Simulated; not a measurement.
# Se4I4As4, a composed functional: a self-consistent calculation at fixed positions

Program: an electronic-structure code (development build), plane waves with its own PAW datasets. The cell is a known structure type with other elements put in, at an estimated volume, with no exact symmetry. It was generated, and needn't be a real material.

## Input

Lengths are in Å, energies in eV and positions fractional. Keys for the starting density, mixing and convergence are left out.

```yaml
crystal:
  lattice:
    - [8.78007141, 0.00375484, 0.05117901]
    - [0.00177949, 4.13274889, 0.02227781]
    - [-0.59887261, 0.05158655, 9.53942198]
  atoms:
    - { symbol: Se, position: [0.100226, 0.081941, 0.229068] }
    - { symbol: Se, position: [0.411781, 0.578657, 0.323483] }
    - { symbol: Se, position: [0.888747, 0.914904, 0.830624] }
    - { symbol: Se, position: [0.583056, 0.476112, 0.649538] }
    - { symbol: I, position: [0.282155, 0.522676, 0.912283] }
    - { symbol: I, position: [0.233303, 0.98202, 0.625749] }
    - { symbol: I, position: [0.735876, 0.426993, 0.071499] }
    - { symbol: I, position: [0.803378, 0.994775, 0.449534] }
    - { symbol: As, position: [0.346438, 0.112939, 0.142242] }
    - { symbol: As, position: [0.128565, 0.641295, 0.364046] }
    - { symbol: As, position: [0.649452, 0.869971, 0.864812] }
    - { symbol: As, position: [0.890188, 0.268621, 0.627386] }
kpoints:
  mp_grid: { grid: [2, 4, 2], shift: [0.5, 0.5, 0.0] }
magnetization:
  spin_polarized: false
scf:
  occupations: { method: fermi_dirac }
  lower_state_search: "off"
hamiltonian:
  pseudopotentials: { kind: paw }
  xc: { exchange: r2scan, correlation: pbe }
basis:
  ecutwfc: 500
```

## Result

- Free energy: -71474.5740 eV per cell, -5956.2145 eV per atom (its zero depends on the PAW datasets)
- Energy extrapolated to zero smearing: -71474.5714 eV per cell
- Valence electrons: 192
- k-points at the start of the run: 8
- Spin: not polarised

Electrons near each atom are the smooth valence density's integral over a sphere (radii in Å: Se 1.40, I 1.40, As 1.40). The spheres may overlap, only waves up to 11 Å⁻¹ are summed, and the values aren't ionic charges.

| Atom | Electrons |
|---|---|
| Se 1 | 15.27 |
| Se 2 | 14.89 |
| Se 3 | 15.29 |
| Se 4 | 14.81 |
| I 5 | 15.06 |
| I 6 | 15.05 |
| I 7 | 15.08 |
| I 8 | 15.36 |
| As 9 | 13.80 |
| As 10 | 13.99 |
| As 11 | 14.01 |
| As 12 | 14.27 |

Long-wave Fourier components of the smooth valence density, as its integral over the cell times exp(-iG·r), in electrons:

| h k l | d, Å | Re | Im |
|---|---|---|---|
| 0 0 1 | 9.542 | -5.73 | 3.92 |
| 1 0 0 | 8.766 | 4.29 | -1.57 |
| 1 0 -1 | 6.646 | 17.6 | 3.24 |
| 1 0 1 | 6.280 | -43.2 | -0.68 |
| 0 0 2 | 4.771 | -13.3 | 1.75 |
| 2 0 0 | 4.383 | -34.8 | 8.61 |
| 1 0 -2 | 4.294 | -3.74 | 13.0 |
| 0 1 0 | 4.133 | 7.51 | 0.73 |
| 1 0 2 | 4.094 | -1.82 | 24.5 |
| 2 0 -1 | 4.072 | -10.5 | 7.37 |
| 2 0 1 | 3.900 | -16.6 | -3.65 |
| 0 1 1 | 3.807 | -10.9 | 4.20 |
| 0 1 -1 | 3.777 | 1.27 | -6.20 |
| 1 1 0 | 3.740 | 34.5 | -2.34 |

This state isn't known to be the ground state.
